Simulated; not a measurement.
# Cs6Cd6Cl18, a composed functional: a self-consistent calculation at fixed positions

Program: an electronic-structure code (development build), plane waves with its own PAW datasets. The cell is a slab in vacuum. It was generated, and needn't be a real material.

## Input

Lengths are in Å, energies in eV and positions fractional. Keys for the starting density, mixing and convergence are left out.

```yaml
crystal:
  lattice:
    - [7.535897, 0.0, 0.0]
    - [3.876115, -6.290625, 0.0]
    - [0.0, 0.0, 32.390116]
  atoms:
    - { symbol: Cs, position: [0.356264, 0.329158, 0.130555] }
    - { symbol: Cs, position: [0.343277, 0.31433, 0.334555] }
    - { symbol: Cs, position: [0.367678, 0.300044, 0.526627] }
    - { symbol: Cs, position: [0.661272, 0.682327, 0.030238] }
    - { symbol: Cs, position: [0.666074, 0.635425, 0.228672] }
    - { symbol: Cs, position: [0.721779, 0.631521, 0.429794] }
    - { symbol: Cd, position: [0.994935, 0.986395, 0.078731] }
    - { symbol: Cd, position: [0.055577, 0.968644, 0.281897] }
    - { symbol: Cd, position: [0.054084, 0.929312, 0.480521] }
    - { symbol: Cd, position: [0.005736, 0.004076, 0.179293] }
    - { symbol: Cd, position: [0.064857, 0.966828, 0.378444] }
    - { symbol: Cd, position: [0.019909, 0.981467, 0.581053] }
    - { symbol: Cl, position: [0.849765, 0.304745, 0.119919] }
    - { symbol: Cl, position: [0.859982, 0.298542, 0.33132] }
    - { symbol: Cl, position: [0.911451, 0.293599, 0.522659] }
    - { symbol: Cl, position: [0.201835, 0.145723, 0.018323] }
    - { symbol: Cl, position: [0.207618, 0.142317, 0.2208] }
    - { symbol: Cl, position: [0.198031, 0.130464, 0.425177] }
    - { symbol: Cl, position: [0.358429, 0.816737, 0.1187] }
    - { symbol: Cl, position: [0.353056, 0.810079, 0.327019] }
    - { symbol: Cl, position: [0.37046, 0.80414, 0.525507] }
    - { symbol: Cl, position: [0.173308, 0.648931, 0.027662] }
    - { symbol: Cl, position: [0.169576, 0.6744, 0.228546] }
    - { symbol: Cl, position: [0.22314, 0.622468, 0.42857] }
    - { symbol: Cl, position: [0.844969, 0.827073, 0.122762] }
    - { symbol: Cl, position: [0.882146, 0.802648, 0.323592] }
    - { symbol: Cl, position: [0.87063, 0.785745, 0.525156] }
    - { symbol: Cl, position: [0.651423, 0.158762, 0.027044] }
    - { symbol: Cl, position: [0.723179, 0.124476, 0.221742] }
    - { symbol: Cl, position: [0.755605, 0.096622, 0.424715] }
kpoints:
  mp_grid: { grid: [3, 3, 1], shift: [0.5, 0.5, 0.0] }
magnetization:
  spin_polarized: false
scf:
  occupations: { method: gaussian, width: 0.1064 }
  lower_state_search: "off"
hamiltonian:
  pseudopotentials: { kind: paw }
  xc: { exchange: rpbe, correlation: vwn5 }
basis:
  ecutwfc: 420
```

## Result

- Free energy: -104243.2862 eV per cell, -3474.7762 eV per atom (its zero depends on the PAW datasets)
- Energy extrapolated to zero smearing: -104243.2286 eV per cell
- Valence electrons: 300
- k-points at the start of the run: 5
- Spin: not polarised

Electrons near each atom are the smooth valence density's integral over a sphere (radii in Å: Cs 1.40, Cd 1.40, Cl 1.28). The spheres may overlap, only waves up to 11 Å⁻¹ are summed, and the values aren't ionic charges.

| Atom | Electrons |
|---|---|
| Cs 1 | 6.70 |
| Cs 2 | 6.70 |
| Cs 3 | 6.70 |
| Cs 4 | 6.70 |
| Cs 5 | 6.70 |
| Cs 6 | 6.71 |
| Cd 7 | 18.64 |
| Cd 8 | 18.66 |
| Cd 9 | 18.64 |
| Cd 10 | 18.69 |
| Cd 11 | 18.72 |
| Cd 12 | 18.52 |
| Cl 13 | 6.29 |
| Cl 14 | 6.28 |
| Cl 15 | 6.23 |
| Cl 16 | 6.08 |
| Cl 17 | 6.25 |
| Cl 18 | 6.30 |
| Cl 19 | 6.24 |
| Cl 20 | 6.34 |
| Cl 21 | 6.25 |
| Cl 22 | 6.11 |
| Cl 23 | 6.29 |
| Cl 24 | 6.29 |
| Cl 25 | 6.29 |
| Cl 26 | 6.27 |
| Cl 27 | 6.24 |
| Cl 28 | 6.11 |
| Cl 29 | 6.34 |
| Cl 30 | 6.30 |

Long-wave Fourier components of the smooth valence density, as its integral over the cell times exp(-iG·r), in electrons:

| h k l | d, Å | Re | Im |
|---|---|---|---|
| 0 0 1 | 32.390 | -44.4 | -143 |
| 0 0 2 | 16.195 | 40.8 | -25.1 |
| 0 0 3 | 10.797 | -22.0 | -22.2 |
| 0 0 4 | 8.098 | 11.4 | -34.4 |
| 1 1 0 | 6.514 | 105 | -3.46 |
| 0 0 5 | 6.478 | -0.96 | 0.70 |
| 1 0 0 | 6.416 | 104 | -24.0 |
| 1 1 1 | 6.386 | -29.9 | -45.1 |
| 1 1 -1 | 6.386 | -21.6 | 53.8 |
| 1 0 1 | 6.293 | -40.5 | -30.8 |
| 1 0 -1 | 6.293 | -19.1 | 62.1 |
| 0 1 0 | 6.291 | 106 | 20.0 |
| 0 1 1 | 6.175 | -14.6 | -59.0 |
| 0 1 -1 | 6.175 | -30.0 | 36.7 |

This state isn't known to be the ground state.
